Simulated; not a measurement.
# NaCl, PBEsol: a self-consistent calculation at fixed positions

Program: an electronic-structure code (development build), plane waves with its own PAW datasets. The cell matches entry 9006373 of the Crystallography Open Database, at 1.001 times its volume per atom.

## Input

Lengths are in Å, energies in eV and positions fractional. Keys for the starting density, mixing and convergence are left out.

```yaml
crystal:
  lattice:
    - [0.0, 2.81440184, 2.81440184]
    - [2.81440184, 0.0, 2.81440184]
    - [2.81440184, 2.81440184, 0.0]
  atoms:
    - { symbol: Na, position: [0.0, 0.0, 0.0] }
    - { symbol: Cl, position: [0.5, 0.5, 0.5] }
kpoints:
  mp_grid: { grid: [6, 6, 6], shift: [0.0, 0.0, 0.0] }
magnetization:
  spin_polarized: false
scf:
  occupations: { method: fermi_dirac }
  lower_state_search: "off"
hamiltonian:
  pseudopotentials: { kind: paw }
  xc: pbesol
basis:
  ecutwfc: 420
```

## Result

- Free energy: -2540.2859 eV per cell, -1270.1429 eV per atom (its zero depends on the PAW datasets)
- Energy extrapolated to zero smearing: -2540.2859 eV per cell
- Valence electrons: 16
- k-points at the start of the run: 16
- Spin: not polarised

Electrons near each atom are the smooth valence density's integral over a sphere (radii in Å: Na 1.40, Cl 1.28). The spheres may overlap, only waves up to 11 Å⁻¹ are summed, and the values aren't ionic charges.

| Atom | Electrons |
|---|---|
| Na 1 | 8.27 |
| Cl 2 | 6.23 |

Long-wave Fourier components of the smooth valence density, as its integral over the cell times exp(-iG·r), in electrons:

| h k l | d, Å | Re | Im |
|---|---|---|---|
| 0 0 1 | 3.250 | 2.91 | 0.00 |
| 0 1 0 | 3.250 | 2.91 | 0.00 |
| 1 0 0 | 3.250 | 2.91 | 0.00 |
| 1 1 1 | 3.250 | 2.91 | 0.00 |
| 0 1 1 | 2.814 | 9.68 | 0.00 |
| 1 0 1 | 2.814 | 9.68 | 0.00 |
| 1 1 0 | 2.814 | 9.68 | 0.00 |
| 0 1 -1 | 1.990 | 6.65 | 0.00 |
| 1 0 -1 | 1.990 | 6.65 | 0.00 |
| 1 1 2 | 1.990 | 6.65 | 0.00 |
| 1 -1 0 | 1.990 | 6.65 | 0.00 |
| 1 2 1 | 1.990 | 6.65 | 0.00 |
| 2 1 1 | 1.990 | 6.65 | 0.00 |
| 0 1 2 | 1.697 | 3.98 | 0.00 |

This state isn't known to be the ground state.
